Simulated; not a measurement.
# I2Li2K2Zr2Ni8Sn2, a composed functional: a self-consistent calculation at fixed positions

Program: an electronic-structure code (development build), plane waves with its own PAW datasets. The cell is a stack of two films. It was generated, and needn't be a real material.

## Input

Lengths are in Å, energies in eV and positions fractional. Keys for the starting density, mixing and convergence are left out.

```yaml
crystal:
  lattice:
    - [4.856299, 0.019842, 0.011842]
    - [0.019842, 4.84052, -0.024046]
    - [0.037645, -0.076444, 15.489142]
  atoms:
    - { symbol: I, position: [0.052803, 0.144494, 0.157782] }
    - { symbol: I, position: [0.522165, 0.644645, 0.386292] }
    - { symbol: Li, position: [0.029169, 0.160736, 0.458404] }
    - { symbol: Li, position: [0.565594, 0.632018, 0.081317] }
    - { symbol: K, position: [0.04127, 0.672479, 0.269176] }
    - { symbol: K, position: [0.532003, 0.130824, 0.268328] }
    - { symbol: Zr, position: [0.837578, 0.641096, 0.688609] }
    - { symbol: Zr, position: [0.319703, 0.120355, 0.921515] }
    - { symbol: Ni, position: [0.295051, 0.365643, 0.756207], spin: 2.0 }
    - { symbol: Ni, position: [0.809912, 0.854686, 0.959781], spin: 2.0 }
    - { symbol: Ni, position: [0.292748, 0.887881, 0.756363], spin: 2.0 }
    - { symbol: Ni, position: [0.815516, 0.382831, 0.960511], spin: 2.0 }
    - { symbol: Ni, position: [0.074075, 0.119503, 0.639754], spin: 2.0 }
    - { symbol: Ni, position: [0.542994, 0.630238, 0.863697], spin: 2.0 }
    - { symbol: Ni, position: [0.554475, 0.104892, 0.638265], spin: 2.0 }
    - { symbol: Ni, position: [0.068436, 0.63321, 0.855166], spin: 2.0 }
    - { symbol: Sn, position: [0.314017, 0.600781, 0.587708] }
    - { symbol: Sn, position: [0.785457, 0.114166, 0.805379] }
kpoints:
  mp_grid: { grid: [4, 4, 2], shift: [0.5, 0.5, 0.0] }
magnetization:
  spin_polarized: true
scf:
  occupations: { method: cold, width: 0.0271 }
hamiltonian:
  pseudopotentials: { kind: paw }
  xc: { exchange: { b88: 0.72, slater: 0.28 }, correlation: pbe }
basis:
  ecutwfc: 420
```

## Result

- Free energy: -85207.8056 eV per cell, -4733.7670 eV per atom (its zero depends on the PAW datasets)
- Energy extrapolated to zero smearing: -85207.8057 eV per cell
- Valence electrons: 254
- k-points at the start of the run: 16
- Spin: collinear

Electrons near each atom are the smooth valence density's integral over a sphere (radii in Å: I 1.40, Li 1.40, K 1.40, Zr 1.40, Ni 1.38, Sn 1.40). The spheres may overlap, only waves up to 11 Å⁻¹ are summed, and the values aren't ionic charges. The spin moments are the program's own, from other spheres that don't overlap.

| Atom | Electrons | Spin moment, μB |
|---|---|---|
| I 1 | 15.20 | -0.01 |
| I 2 | 15.19 | 0.01 |
| Li 3 | 2.29 | 0.06 |
| Li 4 | 2.53 | -0.01 |
| K 5 | 8.03 | 0.01 |
| K 6 | 8.01 | 0.01 |
| Zr 7 | 10.11 | 0.00 |
| Zr 8 | 9.97 | 0.01 |
| Ni 9 | 18.04 | -0.07 |
| Ni 10 | 17.86 | -0.10 |
| Ni 11 | 18.12 | -0.06 |
| Ni 12 | 17.77 | -0.09 |
| Ni 13 | 17.80 | -0.03 |
| Ni 14 | 18.06 | -0.11 |
| Ni 15 | 17.70 | -0.02 |
| Ni 16 | 18.14 | -0.02 |
| Sn 17 | 12.32 | 0.00 |
| Sn 18 | 12.42 | 0.00 |

Long-wave Fourier components of the smooth valence density, as its integral over the cell times exp(-iG·r), in electrons:

| h k l | d, Å | Re | Im |
|---|---|---|---|
| 0 0 1 | 15.488 | 28.7 | 91.2 |
| 0 0 2 | 7.744 | -38.3 | 21.1 |
| 0 0 3 | 5.163 | 17.1 | 27.9 |
| 1 0 0 | 4.856 | 0.38 | -7.69 |
| 0 1 0 | 4.840 | 3.56 | 4.11 |
| 1 0 1 | 4.640 | 39.8 | 21.7 |
| 0 1 -1 | 4.633 | -3.27 | 2.08 |
| 1 0 -1 | 4.627 | 6.98 | 32.1 |
| 0 1 1 | 4.607 | -7.19 | 5.12 |
| 1 0 2 | 4.123 | -16.2 | 20.9 |
| 0 1 -2 | 4.123 | 29.7 | 42.9 |
| 1 0 -2 | 4.105 | 22.4 | 54.5 |
| 0 1 2 | 4.086 | -52.7 | -29.9 |
| 0 0 4 | 3.872 | -25.7 | 23.1 |

This state isn't known to be the ground state.
